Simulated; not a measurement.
# Os2B4, PBEsol with spin-orbit coupling: a self-consistent calculation at fixed positions

Program: an electronic-structure code (development build), plane waves with its own PAW datasets. The cell is a known structure type with other elements put in, at an estimated volume. It was generated, and needn't be a real material.

## Input

Lengths are in Å, energies in eV and positions fractional. Keys for the starting density, mixing and convergence are left out.

```yaml
crystal:
  lattice:
    - [4.17341343, 0.0, 0.0]
    - [0.0, 4.8287315, 0.0]
    - [0.0, 0.0, 2.3875313]
  atoms:
    - { symbol: Os, position: [0.0, 0.0, 0.0], spin: 2, spin_axis: [0.0, 0.0, 1.0] }
    - { symbol: Os, position: [0.5, 0.5, 0.5], spin: 2, spin_axis: [0.0, 0.0, 1.0] }
    - { symbol: B, position: [0.1634, 0.3723, 0.0] }
    - { symbol: B, position: [0.8366, 0.6277, 0.0] }
    - { symbol: B, position: [0.6634, 0.1277, 0.5] }
    - { symbol: B, position: [0.3366, 0.8723, 0.5] }
kpoints:
  mp_grid: { grid: [4, 4, 7], shift: [0.5, 0.0, 0.0] }
magnetization:
  noncollinear: true
  spin_orbit: true
scf:
  occupations: { method: fermi_dirac }
hamiltonian:
  pseudopotentials: { kind: paw_fr }
  xc: pbesol
basis:
  ecutwfc: 420
```

## Result

- Free energy: -23157.6228 eV per cell, -3859.6038 eV per atom (its zero depends on the PAW datasets)
- Energy extrapolated to zero smearing: -23157.5903 eV per cell
- Valence electrons: 44
- k-points at the start of the run: 24
- Spin: spinor wavefunctions, with every site's spin moment under 0.01 μB

Electrons near each atom are the smooth valence density's integral over a sphere (radii in Å: Os 1.40, B 1.15). The spheres may overlap, only waves up to 11 Å⁻¹ are summed, and the values aren't ionic charges.

| Atom | Electrons |
|---|---|
| Os 1 | 16.78 |
| Os 2 | 16.78 |
| B 3 | 3.83 |
| B 4 | 3.83 |
| B 5 | 3.83 |
| B 6 | 3.83 |

Long-wave Fourier components of the smooth valence density, as the integral over the cell of the density times exp(-iG·r), in electrons:

| h k l | d, Å | Re | Im |
|---|---|---|---|
| 1 1 0 | 3.158 | 17.1 | 0.00 |
| 1 -1 0 | 3.158 | 17.1 | 0.00 |
| 0 2 0 | 2.414 | 14.0 | 0.00 |
| 0 1 1 | 2.140 | 9.73 | 0.00 |
| 0 1 -1 | 2.140 | 9.73 | 0.00 |
| 1 2 0 | 2.090 | 2.16 | 0.00 |
| 1 -2 0 | 2.090 | -2.16 | 0.00 |
| 2 0 0 | 2.087 | 9.80 | 0.00 |
| 1 0 1 | 2.072 | 12.2 | 0.00 |
| 1 0 -1 | 2.072 | 12.2 | 0.00 |
| 2 1 0 | 1.915 | -0.97 | 0.00 |
| 2 -1 0 | 1.915 | 0.97 | 0.00 |
| 1 1 1 | 1.904 | -1.08 | 0.00 |
| 1 1 -1 | 1.904 | -1.08 | 0.00 |

This state isn't known to be the ground state.
